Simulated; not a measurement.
# Mn2F4, r2SCAN +U: a self-consistent calculation at fixed positions

Program: an electronic-structure code (development build), plane waves with its own PAW datasets. The cell is a known structure type with other elements put in, at an estimated volume. It was generated, and needn't be a real material.

## Input

Lengths are in Å, energies in eV and positions fractional. Keys for the starting density, mixing and convergence are left out.

```yaml
crystal:
  lattice:
    - [4.98230161, 0.0, 0.0]
    - [0.0, 4.98230161, 0.0]
    - [0.0, 0.0, 3.27512432]
  atoms:
    - { symbol: Mn, position: [0.0, 0.0, 0.0], spin: -4.76 }
    - { symbol: Mn, position: [0.5, 0.5, 0.5], spin: 4.76 }
    - { symbol: F, position: [0.304, 0.304, 0.0], spin: 0.6 }
    - { symbol: F, position: [0.696, 0.696, 0.0], spin: 0.6 }
    - { symbol: F, position: [0.804, 0.196, 0.5], spin: 0.6 }
    - { symbol: F, position: [0.196, 0.804, 0.5], spin: 0.6 }
kpoints:
  mp_grid: { grid: [4, 4, 6], shift: [0.0, 0.0, 0.0] }
magnetization:
  spin_polarized: true
scf:
  occupations: { method: fermi_dirac }
  lower_state_search: "off"
hamiltonian:
  pseudopotentials: { kind: paw }
  xc: r2scan
  hubbard:
    projectors: all-electron-ortho-atomic
    sites: [{ species: Mn, l: d, u_eff: 5.69 }]
basis:
  ecutwfc: 500
```

## Result

- Free energy: -11051.6479 eV per cell, -1841.9413 eV per atom (its zero depends on the PAW datasets)
- Valence electrons: 58
- Spin: collinear
- Total spin moment of the cell: about 0.0 μB

Electrons near each atom are the smooth valence density's integral over a sphere (radii in Å: Mn 1.40, F 0.96). The spheres may overlap, only waves up to 11 Å⁻¹ are summed, and the values aren't ionic charges. The spin moments are the program's own, from other spheres that don't overlap.

| Atom | Electrons | Spin moment, μB |
|---|---|---|
| Mn 1 | 13.94 | -4.33 |
| Mn 2 | 13.94 | 4.33 |
| F 3 | 6.77 | 0.02 |
| F 4 | 6.77 | 0.02 |
| F 5 | 6.77 | -0.02 |
| F 6 | 6.77 | -0.02 |

Long-wave Fourier components of the smooth valence density, as its integral over the cell times exp(-iG·r), in electrons:

| h k l | d, Å | Re | Im |
|---|---|---|---|
| 1 1 0 | 3.523 | 24.8 | 0.00 |
| 1 -1 0 | 3.523 | 24.8 | 0.00 |
| 0 1 1 | 2.737 | 12.5 | 0.00 |
| 0 1 -1 | 2.737 | 12.5 | 0.00 |
| 1 0 1 | 2.737 | 12.5 | 0.00 |
| 1 0 -1 | 2.737 | 12.5 | 0.00 |
| 0 2 0 | 2.491 | 3.12 | 0.00 |
| 2 0 0 | 2.491 | 3.12 | 0.00 |
| 1 1 1 | 2.399 | -17.0 | 0.00 |
| 1 1 -1 | 2.399 | -17.0 | 0.00 |
| 1 -1 1 | 2.399 | 17.0 | 0.00 |
| 1 -1 -1 | 2.399 | 17.0 | 0.00 |
| 1 2 0 | 2.228 | 10.6 | 0.00 |
| 1 -2 0 | 2.228 | -10.6 | 0.00 |

This state isn't known to be the ground state.
